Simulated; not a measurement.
# CaClH, a composed functional: a self-consistent calculation at fixed positions

Program: an electronic-structure code (development build), plane waves with its own PAW datasets. The system is an isolated atom, molecule or cluster in a periodic box.

## Input

Lengths are in Å, energies in eV and positions fractional. Keys for the starting density, mixing and convergence are left out.

```yaml
crystal:
  lattice:
    - [13.279475, 0.0, 0.0]
    - [0.0, 13.279475, 0.0]
    - [0.0, 0.0, 13.279475]
  atoms:
    - { symbol: Ca, position: [0.5, 0.5, 0.5] }
    - { symbol: Cl, position: [0.656326019, 0.5, 0.60844813] }
    - { symbol: H, position: [0.374508109, 0.5, 0.587057555] }
kpoints:
  mp_grid: { grid: [1, 1, 1], shift: [0, 0, 0] }
magnetization:
  spin_polarized: false
scf:
  occupations: { method: fermi_dirac }
hamiltonian:
  pseudopotentials: { kind: paw }
  xc: { preset: r2scan0, exx: 0.246 }
basis:
  ecutwfc: 500
```

## Result

- Free energy: -2922.2749 eV per cell, -974.0916 eV per atom (its zero depends on the PAW datasets)
- Valence electrons: 18
- k-points at the start of the run: 1
- Spin: not polarised

Electrons near each atom are the smooth valence density's integral over a sphere (radii in Å: Ca 1.40, Cl 1.28, H 0.66). The spheres may overlap, only waves up to 11 Å⁻¹ are summed, and the values aren't ionic charges.

| Atom | Electrons |
|---|---|
| Ca 1 | 8.38 |
| Cl 2 | 6.22 |
| H 3 | 0.62 |

Long-wave Fourier components of the smooth valence density, as its integral over the cell times exp(-iG·r), in electrons:

| h k l | d, Å | Re | Im |
|---|---|---|---|
| 0 0 1 | 13.280 | -15.6 | 5.43 |
| 0 1 0 | 13.280 | -17.4 | 0.00 |
| 1 0 0 | 13.280 | -13.7 | 5.01 |
| 0 1 1 | 9.390 | 15.1 | -5.20 |
| 0 1 -1 | 9.390 | 15.1 | 5.20 |
| 1 0 1 | 9.390 | 9.16 | -6.75 |
| 1 0 -1 | 9.390 | 15.4 | -0.59 |
| 1 1 0 | 9.390 | 13.3 | -4.81 |
| 1 -1 0 | 9.390 | 13.3 | -4.81 |
| 1 1 1 | 7.667 | -8.95 | 6.47 |
| 1 1 -1 | 7.667 | -14.9 | 0.58 |
| 1 -1 1 | 7.667 | -8.95 | 6.47 |
| 1 -1 -1 | 7.667 | -14.9 | 0.58 |
| 0 0 2 | 6.640 | 10.1 | -7.63 |

This state isn't known to be the ground state.
